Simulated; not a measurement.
# K2ReI6, PBEsol: a self-consistent calculation at fixed positions

Program: an electronic-structure code (development build), plane waves with its own PAW datasets. The cell is a known structure type with other elements put in, at an estimated volume. It was generated, and needn't be a real material.

## Input

Lengths are in Å, energies in eV and positions fractional. Keys for the starting density, mixing and convergence are left out.

```yaml
crystal:
  lattice:
    - [0.0, 5.42187241, 5.42187241]
    - [5.42187241, 0.0, 5.42187241]
    - [5.42187241, 5.42187241, 0.0]
  atoms:
    - { symbol: K, position: [0.25, 0.25, 0.25] }
    - { symbol: K, position: [0.75, 0.75, 0.75] }
    - { symbol: Re, position: [0.0, 0.0, 0.0] }
    - { symbol: I, position: [0.757, 0.243, 0.243] }
    - { symbol: I, position: [0.243, 0.757, 0.243] }
    - { symbol: I, position: [0.243, 0.757, 0.757] }
    - { symbol: I, position: [0.757, 0.243, 0.757] }
    - { symbol: I, position: [0.243, 0.243, 0.757] }
    - { symbol: I, position: [0.757, 0.757, 0.243] }
kpoints:
  mp_grid: { grid: [3, 3, 3], shift: [0.0, 0.0, 0.0] }
magnetization:
  spin_polarized: false
scf:
  occupations: { method: fermi_dirac, width: 0.1199 }
  lower_state_search: "off"
hamiltonian:
  pseudopotentials: { kind: paw }
  xc: pbesol
basis:
  ecutwfc: 420
```

## Result

- Free energy: -58368.0539 eV per cell, -6485.3393 eV per atom (its zero depends on the PAW datasets)
- Energy extrapolated to zero smearing: -58367.9103 eV per cell
- Valence electrons: 135
- k-points at the start of the run: 4
- Spin: not polarised

Electrons near each atom are the smooth valence density's integral over a sphere (radii in Å: K 1.40, Re 1.40, I 1.40). The spheres may overlap, only waves up to 11 Å⁻¹ are summed, and the values aren't ionic charges.

| Atom | Electrons |
|---|---|
| K 1 | 7.80 |
| K 2 | 7.80 |
| Re 3 | 13.67 |
| I 4 | 15.15 |
| I 5 | 15.15 |
| I 6 | 15.15 |
| I 7 | 15.15 |
| I 8 | 15.15 |
| I 9 | 15.15 |

Long-wave Fourier components of the smooth valence density, as the integral over the cell of the density times exp(-iG·r), in electrons:

| h k l | d, Å | Re | Im |
|---|---|---|---|
| 0 0 1 | 6.261 | 16.8 | 0.00 |
| 0 1 0 | 6.261 | 16.8 | 0.00 |
| 1 0 0 | 6.261 | 16.8 | 0.00 |
| 1 1 1 | 6.261 | 16.8 | 0.00 |
| 0 1 1 | 5.422 | 26.4 | 0.00 |
| 1 0 1 | 5.422 | 26.4 | 0.00 |
| 1 1 0 | 5.422 | 26.4 | 0.00 |
| 1 2 1 | 3.834 | -2.00 | 0.00 |
| 2 1 1 | 3.834 | -2.00 | 0.00 |
| 0 1 -1 | 3.834 | -2.00 | 0.00 |
| 1 0 -1 | 3.834 | -2.00 | 0.00 |
| 1 1 2 | 3.834 | -2.00 | 0.00 |
| 1 -1 0 | 3.834 | -2.00 | 0.00 |
| 0 1 2 | 3.269 | 8.02 | 0.00 |

This state isn't known to be the ground state.
